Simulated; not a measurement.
# PbBa2Sb2, PBE with spin-orbit coupling: a self-consistent calculation at fixed positions

Program: an electronic-structure code (development build), plane waves with its own PAW datasets. The cell is a crystal's, with a point defect. It was generated, and needn't be a real material.

## Input

Lengths are in Å, energies in eV and positions fractional. Keys for the starting density, mixing and convergence are left out.

```yaml
crystal:
  lattice:
    - [-2.437084, 4.000867, 5.143942]
    - [4.945099, -0.04797, 0.07166]
    - [2.360296, 3.801845, -5.026643]
  atoms:
    - { symbol: Pb, position: [0.997032, 0.987995, 0.999813] }
    - { symbol: Ba, position: [0.721714, 0.225393, 0.27777] }
    - { symbol: Ba, position: [0.275293, 0.765083, 0.721115] }
    - { symbol: Sb, position: [0.70613, 0.501104, 0.706639] }
    - { symbol: Sb, position: [0.296366, 0.508915, 0.294886] }
kpoints:
  mp_grid: { grid: [3, 4, 3], shift: [0.5, 0.0, 0.5] }
magnetization:
  noncollinear: true
  spin_orbit: true
scf:
  occupations: { method: fermi_dirac }
hamiltonian:
  pseudopotentials: { kind: paw_fr }
  xc: pbe
basis:
  ecutwfc: 420
```

## Result

- Free energy: -36831.4866 eV per cell, -7366.2973 eV per atom (its zero depends on the PAW datasets)
- Energy extrapolated to zero smearing: -36831.4358 eV per cell
- Valence electrons: 64
- k-points at the start of the run: 19
- Spin: spinor wavefunctions, with every site's spin moment under 0.01 μB

Electrons near each atom are the smooth valence density's integral over a sphere (radii in Å: Pb 1.40, Ba 1.40, Sb 1.40). The spheres may overlap, only waves up to 11 Å⁻¹ are summed, and the values aren't ionic charges.

| Atom | Electrons |
|---|---|
| Pb 1 | 12.01 |
| Ba 2 | 7.34 |
| Ba 3 | 7.34 |
| Sb 4 | 13.06 |
| Sb 5 | 13.06 |

Long-wave Fourier components of the smooth valence density, as its integral over the cell times exp(-iG·r), in electrons:

| h k l | d, Å | Re | Im |
|---|---|---|---|
| 1 0 0 | 6.296 | 2.09 | 0.25 |
| 0 0 1 | 6.115 | 2.09 | 0.03 |
| 1 0 -1 | 5.118 | 23.3 | 0.04 |
| 0 1 0 | 4.503 | -11.5 | 1.56 |
| 1 -1 -1 | 4.401 | -10.3 | -1.30 |
| 1 -1 0 | 4.214 | 4.80 | -0.20 |
| 0 1 1 | 4.137 | 5.76 | 0.15 |
| 1 0 1 | 3.900 | 1.21 | 0.55 |
| 1 1 0 | 3.283 | 21.5 | 0.83 |
| 0 1 -1 | 3.267 | 20.4 | 0.67 |
| 2 -1 -1 | 3.239 | 20.2 | -0.31 |
| 2 0 -1 | 3.161 | 6.20 | 0.39 |
| 1 -1 -2 | 3.155 | 20.0 | -0.46 |
| 2 0 0 | 3.148 | -14.8 | 0.41 |

This state isn't known to be the ground state.
